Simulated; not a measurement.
# S6P2Tl2, PBE: a self-consistent calculation at fixed positions

Program: an electronic-structure code (development build), plane waves with its own PAW datasets. The cell is strained, with displaced atoms. It was generated, and needn't be a real material.

## Input

Lengths are in Å, energies in eV and positions fractional. Keys for the starting density, mixing and convergence are left out.

```yaml
crystal:
  lattice:
    - [0.008036, 6.949886, 0.005925]
    - [3.951734, -3.466442, 4.528814]
    - [3.933657, 3.475691, -4.505848]
  atoms:
    - { symbol: S, position: [0.521053, 0.319986, 0.290859] }
    - { symbol: S, position: [0.512746, 0.716244, 0.700776] }
    - { symbol: P, position: [0.324382, 0.343158, 0.670886] }
    - { symbol: P, position: [0.674055, 0.677, 0.341809] }
    - { symbol: Tl, position: [0.993821, 0.749714, 0.727052] }
    - { symbol: Tl, position: [0.989829, 0.265772, 0.2759] }
    - { symbol: S, position: [0.489578, 0.224549, 0.776668] }
    - { symbol: S, position: [0.973884, 0.229278, 0.792861] }
    - { symbol: S, position: [0.532099, 0.782081, 0.179301] }
    - { symbol: S, position: [0.02795, 0.795997, 0.248076] }
kpoints:
  mp_grid: { grid: [3, 3, 3], shift: [0.0, 0.0, 0.5] }
magnetization:
  spin_polarized: false
scf:
  occupations: { method: fermi_dirac }
  lower_state_search: "off"
hamiltonian:
  pseudopotentials: { kind: paw }
  xc: pbe
basis:
  ecutwfc: 420
```

## Result

- Free energy: -29814.2799 eV per cell, -2981.4280 eV per atom (its zero depends on the PAW datasets)
- Energy extrapolated to zero smearing: -29814.2789 eV per cell
- Valence electrons: 72
- k-points at the start of the run: 14
- Spin: not polarised

Electrons near each atom are the smooth valence density's integral over a sphere (radii in Å: S 1.32, P 1.39, Tl 1.40). The spheres may overlap, only waves up to 11 Å⁻¹ are summed, and the values aren't ionic charges.

| Atom | Electrons |
|---|---|
| S 1 | 5.38 |
| S 2 | 5.40 |
| P 3 | 5.16 |
| P 4 | 5.26 |
| Tl 5 | 11.12 |
| Tl 6 | 11.12 |
| S 7 | 5.22 |
| S 8 | 5.46 |
| S 9 | 5.16 |
| S 10 | 5.43 |

Long-wave Fourier components of the smooth valence density, as the integral over the cell of the density times exp(-iG·r), in electrons:

| h k l | d, Å | Re | Im |
|---|---|---|---|
| 0 1 0 | 5.960 | -4.09 | 0.47 |
| 0 0 1 | 5.926 | -5.50 | 0.30 |
| 1 0 0 | 5.514 | 8.36 | 2.60 |
| 1 -1 1 | 5.505 | 7.26 | 2.77 |
| 1 0 1 | 5.220 | 4.90 | -0.69 |
| 1 -1 0 | 5.208 | 8.16 | 0.33 |
| 0 1 -1 | 4.520 | 8.90 | -1.03 |
| 0 1 1 | 3.943 | -3.34 | 0.31 |
| 2 -1 1 | 3.475 | 12.9 | 2.17 |
| 1 1 0 | 3.426 | -0.42 | -0.36 |
| 1 -2 1 | 3.418 | 1.66 | 0.56 |
| 1 0 -1 | 3.409 | -3.99 | 0.24 |
| 1 -1 2 | 3.408 | -2.03 | 1.03 |
| 1 1 1 | 3.215 | -11.8 | -2.09 |

This state isn't known to be the ground state.
